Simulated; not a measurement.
# InLu3N, PBE: a self-consistent calculation at fixed positions

Program: an electronic-structure code (development build), plane waves with its own PAW datasets. The cell is strained, with displaced atoms. It was generated, and needn't be a real material.

## Input

Lengths are in Å, energies in eV and positions fractional. Keys for the starting density, mixing and convergence are left out.

```yaml
crystal:
  lattice:
    - [4.630519, 0.013569, 0.026118]
    - [0.013569, 4.604788, -0.089181]
    - [0.026118, -0.089181, 4.578583]
  atoms:
    - { symbol: In, position: [0.018184, 0.992094, 0.999816] }
    - { symbol: Lu, position: [0.513773, 0.500388, 0.982645] }
    - { symbol: Lu, position: [0.983988, 0.488433, 0.482852] }
    - { symbol: Lu, position: [0.508865, 0.980272, 0.495288] }
    - { symbol: "N", position: [0.488944, 0.478904, 0.499531] }
kpoints:
  mp_grid: { grid: [4, 4, 4], shift: [0.0, 0.0, 0.5] }
magnetization:
  spin_polarized: false
scf:
  occupations: { method: fermi_dirac, width: 0.0828 }
  lower_state_search: "off"
hamiltonian:
  pseudopotentials: { kind: paw }
  xc: pbe
basis:
  ecutwfc: 420
```

## Result

- Free energy: -50183.6604 eV per cell, -10036.7321 eV per atom (its zero depends on the PAW datasets)
- Energy extrapolated to zero smearing: -50183.6403 eV per cell
- Valence electrons: 93
- k-points at the start of the run: 32
- Spin: not polarised

Electrons near each atom are the smooth valence density's integral over a sphere (radii in Å: In 1.40, Lu 1.40, N 1.02). The spheres may overlap, only waves up to 11 Å⁻¹ are summed, and the values aren't ionic charges.

| Atom | Electrons |
|---|---|
| In 1 | 11.65 |
| Lu 2 | 23.10 |
| Lu 3 | 23.07 |
| Lu 4 | 23.08 |
| N 5 | 4.97 |

Long-wave Fourier components of the smooth valence density, as its integral over the cell times exp(-iG·r), in electrons:

| h k l | d, Å | Re | Im |
|---|---|---|---|
| 1 0 0 | 4.630 | -15.1 | 3.62 |
| 0 1 0 | 4.602 | -15.1 | 1.06 |
| 0 0 1 | 4.576 | -15.0 | -0.59 |
| 0 1 -1 | 3.310 | -6.02 | 0.56 |
| 1 1 0 | 3.274 | -6.00 | -5.73 |
| 1 0 1 | 3.273 | -5.83 | -5.27 |
| 1 -1 0 | 3.254 | -6.03 | -0.36 |
| 1 0 -1 | 3.236 | -5.95 | 1.40 |
| 0 1 1 | 3.183 | -6.19 | -0.53 |
| 1 -1 1 | 2.698 | 51.4 | -0.73 |
| 1 1 -1 | 2.688 | 51.4 | -2.56 |
| 1 1 1 | 2.639 | 50.4 | 5.21 |
| 1 -1 -1 | 2.608 | 49.8 | -8.41 |
| 2 0 0 | 2.315 | 50.7 | -2.14 |

This state isn't known to be the ground state.
